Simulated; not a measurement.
# Lu2Al6, r2SCAN: a self-consistent calculation at fixed positions

Program: an electronic-structure code (development build), plane waves with its own PAW datasets. The cell is a slab in vacuum. It was generated, and needn't be a real material.

## Input

Lengths are in Å, energies in eV and positions fractional. Keys for the starting density, mixing and convergence are left out.

```yaml
crystal:
  lattice:
    - [4.180332, 0.0, 0.0]
    - [-0.105714, -4.118803, 0.0]
    - [0.0, 0.0, 23.4453704]
  atoms:
    - { symbol: Lu, position: [0.999217, 0.052151, 0.36254492] }
    - { symbol: Lu, position: [0.070289, 0.925051, 0.54991131] }
    - { symbol: Al, position: [0.007907, 0.453011, 0.45389032] }
    - { symbol: Al, position: [0.068354, 0.419494, 0.6258168] }
    - { symbol: Al, position: [0.607943, 0.526923, 0.36866504] }
    - { symbol: Al, position: [0.484724, 0.464687, 0.54311843] }
    - { symbol: Al, position: [0.498894, 0.095187, 0.45867214] }
    - { symbol: Al, position: [0.567536, 0.036328, 0.63745508] }
kpoints:
  mp_grid: { grid: [4, 5, 1], shift: [0.0, 0.5, 0.0] }
magnetization:
  spin_polarized: false
scf:
  occupations: { method: fermi_dirac }
  lower_state_search: "off"
hamiltonian:
  pseudopotentials: { kind: paw }
  xc: r2scan
efield:
  axis: 3
  dipole_correction: true
  amplitude: 0.299
basis:
  ecutwfc: 500
```

## Result

- Free energy: -32727.7804 eV per cell, -4090.9725 eV per atom (its zero depends on the PAW datasets)
- Energy extrapolated to zero smearing: -32727.7218 eV per cell
- Valence electrons: 68
- k-points at the start of the run: 11
- Spin: not polarised

Electrons near each atom are the smooth valence density's integral over a sphere (radii in Å: Lu 1.40, Al 1.40). The spheres may overlap, only waves up to 11 Å⁻¹ are summed, and the values aren't ionic charges.

| Atom | Electrons |
|---|---|
| Lu 1 | 22.98 |
| Lu 2 | 23.20 |
| Al 3 | 2.26 |
| Al 4 | 2.13 |
| Al 5 | 2.19 |
| Al 6 | 2.30 |
| Al 7 | 2.23 |
| Al 8 | 1.93 |

Long-wave Fourier components of the smooth valence density, as its integral over the cell times exp(-iG·r), in electrons:

| h k l | d, Å | Re | Im |
|---|---|---|---|
| 0 0 1 | 23.445 | -54.1 | -9.89 |
| 0 0 2 | 11.723 | 22.2 | 8.50 |
| 0 0 3 | 7.815 | 6.78 | 6.32 |
| 0 0 4 | 5.861 | -17.3 | -25.9 |
| 0 0 5 | 4.689 | 9.84 | 37.7 |
| 1 0 0 | 4.179 | 35.9 | -7.88 |
| 0 1 0 | 4.119 | 34.1 | 0.55 |
| 1 0 1 | 4.114 | -24.9 | -1.37 |
| 1 0 -1 | 4.114 | -31.8 | 16.9 |
| 0 1 1 | 4.057 | -34.0 | -10.5 |
| 0 1 -1 | 4.057 | -19.9 | 5.26 |
| 1 0 2 | 3.936 | 4.74 | 1.41 |
| 1 0 -2 | 3.936 | 16.6 | -15.8 |
| 0 0 6 | 3.908 | 3.17 | -34.2 |

This state isn't known to be the ground state.
